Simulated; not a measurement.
# Rh5Gd2, r2SCAN: a self-consistent calculation at fixed positions

Program: an electronic-structure code (development build), plane waves with its own PAW datasets. The cell is a crystal's, with a point defect. It was generated, and needn't be a real material.

## Input

Lengths are in Å, energies in eV and positions fractional. Keys for the starting density, mixing and convergence are left out.

```yaml
crystal:
  lattice:
    - [8.356066, -0.000402, -0.041685]
    - [-0.000201, 4.269907, 0.033411]
    - [-0.020842, 0.033411, 4.21328]
  atoms:
    - { symbol: Rh, position: [0.002972, 0.507918, 0.483218] }
    - { symbol: Rh, position: [0.253824, 0.007803, 0.516119] }
    - { symbol: Rh, position: [0.750421, 0.978632, 0.482941] }
    - { symbol: Rh, position: [0.248848, 0.497853, 0.991037] }
    - { symbol: Rh, position: [0.759892, 0.509736, 0.021581] }
    - { symbol: Gd, position: [0.986874, 0.028422, 0.989085] }
    - { symbol: Gd, position: [0.501786, 0.995764, 0.989842] }
kpoints:
  mp_grid: { grid: [2, 4, 4], shift: [0.0, 0.0, 0.5] }
magnetization:
  spin_polarized: false
scf:
  occupations: { method: gaussian, width: 0.0229 }
  lower_state_search: standard
hamiltonian:
  pseudopotentials: { kind: paw }
  xc: r2scan
basis:
  ecutwfc: 500
```

## Result

- Free energy: -50752.6214 eV per cell, -7250.3745 eV per atom (its zero depends on the PAW datasets)
- Energy extrapolated to zero smearing: -50752.6193 eV per cell
- Valence electrons: 121
- k-points at the start of the run: 16
- Spin: not polarised

Electrons near each atom are the smooth valence density's integral over a sphere (radii in Å: Rh 1.40, Gd 1.40). The spheres may overlap, only waves up to 11 Å⁻¹ are summed, and the values aren't ionic charges.

| Atom | Electrons |
|---|---|
| Rh 1 | 16.06 |
| Rh 2 | 16.04 |
| Rh 3 | 16.11 |
| Rh 4 | 16.03 |
| Rh 5 | 16.11 |
| Gd 6 | 15.94 |
| Gd 7 | 15.83 |

Long-wave Fourier components of the smooth valence density, as its integral over the cell times exp(-iG·r), in electrons:

| h k l | d, Å | Re | Im |
|---|---|---|---|
| 1 0 0 | 8.356 | 16.7 | 1.22 |
| 0 1 0 | 4.269 | 12.9 | 0.42 |
| 0 0 1 | 4.213 | 13.1 | -0.78 |
| 2 0 0 | 4.178 | -13.6 | 3.57 |
| 1 1 0 | 3.802 | -17.0 | -0.53 |
| 1 -1 0 | 3.802 | -10.9 | 3.20 |
| 1 0 -1 | 3.777 | -16.3 | 2.67 |
| 1 0 1 | 3.747 | -6.36 | -0.12 |
| 0 1 1 | 3.023 | -10.6 | 0.80 |
| 2 1 0 | 2.986 | 10.2 | -1.18 |
| 2 -1 0 | 2.986 | 9.62 | 3.70 |
| 2 0 -1 | 2.981 | 10.1 | 1.35 |
| 0 1 -1 | 2.975 | -11.4 | -5.78 |
| 2 0 1 | 2.952 | 9.98 | 3.57 |

This state isn't known to be the ground state.
